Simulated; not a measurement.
# Bi2Au4, a composed functional: a self-consistent calculation at fixed positions

Program: an electronic-structure code (development build), plane waves with its own PAW datasets. The cell is strained, with displaced atoms. It was generated, and needn't be a real material.

## Input

Lengths are in Å, energies in eV and positions fractional. Keys for the starting density, mixing and convergence are left out.

```yaml
crystal:
  lattice:
    - [0.01528, 3.978921, 3.953572]
    - [3.883373, 0.026484, 3.942368]
    - [3.869535, 3.953878, 0.040322]
  atoms:
    - { symbol: Bi, position: [0.027199, 0.928114, 0.003717] }
    - { symbol: Bi, position: [0.221584, 0.225473, 0.267271] }
    - { symbol: Au, position: [0.627875, 0.61717, 0.590818] }
    - { symbol: Au, position: [0.130417, 0.590303, 0.631349] }
    - { symbol: Au, position: [0.591809, 0.66245, 0.11927] }
    - { symbol: Au, position: [0.620625, 0.183454, 0.575831] }
kpoints:
  mp_grid: { grid: [4, 4, 4], shift: [0.0, 0.5, 0.0] }
magnetization:
  spin_polarized: false
scf:
  occupations: { method: fermi_dirac }
  lower_state_search: "off"
hamiltonian:
  pseudopotentials: { kind: paw }
  xc:
    exchange: { pbe: { weight: 1.0, kappa: 1.299, mu: 0.1999 } }
    correlation: pbe
basis:
  ecutwfc: 420
```

## Result

- Free energy: -77251.6761 eV per cell, -12875.2794 eV per atom (its zero depends on the PAW datasets)
- Energy extrapolated to zero smearing: -77251.6443 eV per cell
- Valence electrons: 106
- k-points at the start of the run: 32
- Spin: not polarised

Electrons near each atom are the smooth valence density's integral over a sphere (radii in Å: Bi 1.40, Au 1.40). The spheres may overlap, only waves up to 11 Å⁻¹ are summed, and the values aren't ionic charges.

| Atom | Electrons |
|---|---|
| Bi 1 | 12.77 |
| Bi 2 | 12.78 |
| Au 3 | 18.07 |
| Au 4 | 18.02 |
| Au 5 | 18.04 |
| Au 6 | 18.12 |

Long-wave Fourier components of the smooth valence density, as its integral over the cell times exp(-iG·r), in electrons:

| h k l | d, Å | Re | Im |
|---|---|---|---|
| 1 1 1 | 4.553 | -14.9 | -6.96 |
| 1 0 0 | 4.529 | -11.2 | 5.96 |
| 0 1 0 | 4.513 | -14.3 | 11.4 |
| 0 0 1 | 4.492 | -15.7 | 4.88 |
| 1 0 1 | 3.953 | 4.91 | -2.02 |
| 1 1 0 | 3.928 | 2.35 | -1.53 |
| 0 1 1 | 3.869 | 8.88 | 4.04 |
| 2 1 1 | 2.804 | 14.0 | 2.12 |
| 0 1 -1 | 2.768 | 15.6 | 15.8 |
| 1 2 1 | 2.767 | 12.4 | 9.75 |
| 1 1 2 | 2.765 | 14.7 | 1.26 |
| 1 -1 0 | 2.764 | 13.0 | -1.52 |
| 1 0 -1 | 2.746 | 13.2 | -6.45 |
| 2 1 2 | 2.388 | 22.9 | -14.8 |

This state isn't known to be the ground state.
